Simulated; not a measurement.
# P4Br2Mg2, PBE: a self-consistent calculation at fixed positions

Program: an electronic-structure code (development build), plane waves with its own PAW datasets. The cell is a known structure type with other elements put in, then strained and with its atoms displaced. It was generated, and needn't be a real material.

## Input

Lengths are in Å, energies in eV and positions fractional. Keys for the starting density, mixing and convergence are left out.

```yaml
crystal:
  lattice:
    - [-0.072846, 5.96615, -0.016449]
    - [6.023708, -0.072846, 0.043348]
    - [2.93723, 2.961148, -5.324336]
  atoms:
    - { symbol: P, position: [0.657588, 0.105105, 0.247681] }
    - { symbol: P, position: [0.858103, 0.933769, 0.758598] }
    - { symbol: P, position: [0.052056, 0.609434, 0.277353] }
    - { symbol: P, position: [0.402201, 0.354253, 0.734209] }
    - { symbol: Br, position: [0.035379, 0.006573, 0.988364] }
    - { symbol: Br, position: [0.754032, 0.245329, 0.531573] }
    - { symbol: Mg, position: [0.242627, 0.790245, 0.475692] }
    - { symbol: Mg, position: [0.485763, 0.49669, 0.009521] }
kpoints:
  mp_grid: { grid: [4, 4, 4], shift: [0.0, 0.5, 0.5] }
magnetization:
  spin_polarized: false
scf:
  occupations: { method: fermi_dirac }
  lower_state_search: "off"
hamiltonian:
  pseudopotentials: { kind: paw }
  xc: pbe
basis:
  ecutwfc: 420
```

## Result

- Free energy: -12429.6347 eV per cell, -1553.7043 eV per atom (its zero depends on the PAW datasets)
- Energy extrapolated to zero smearing: -12429.5502 eV per cell
- Valence electrons: 54
- k-points at the start of the run: 32
- Spin: not polarised

Electrons near each atom are the smooth valence density's integral over a sphere (radii in Å: P 1.39, Br 1.40, Mg 1.40). The spheres may overlap, only waves up to 11 Å⁻¹ are summed, and the values aren't ionic charges.

| Atom | Electrons |
|---|---|
| P 1 | 4.36 |
| P 2 | 4.64 |
| P 3 | 4.63 |
| P 4 | 4.56 |
| Br 5 | 6.25 |
| Br 6 | 6.50 |
| Mg 7 | 8.91 |
| Mg 8 | 8.85 |

Long-wave Fourier components of the smooth valence density, as its integral over the cell times exp(-iG·r), in electrons:

| h k l | d, Å | Re | Im |
|---|---|---|---|
| 0 0 1 | 5.337 | -0.55 | -0.55 |
| 0 1 0 | 5.277 | -0.02 | 1.55 |
| 1 0 1 | 5.219 | -5.44 | 1.08 |
| 0 1 1 | 5.213 | -1.21 | -2.22 |
| 1 0 0 | 5.196 | -2.40 | -2.80 |
| 1 -1 0 | 4.290 | 0.12 | -1.98 |
| 1 1 1 | 4.187 | 0.05 | 2.56 |
| 1 -1 1 | 3.367 | 20.2 | 10.7 |
| 1 -1 -1 | 3.321 | 21.4 | -6.33 |
| 1 1 0 | 3.304 | 20.3 | 6.66 |
| 1 1 2 | 3.284 | 20.5 | -9.13 |
| 0 1 -1 | 3.083 | -8.20 | -5.50 |
| 1 0 2 | 3.063 | -1.24 | -4.64 |
| 1 0 -1 | 3.049 | -3.90 | 3.88 |

This state isn't known to be the ground state.
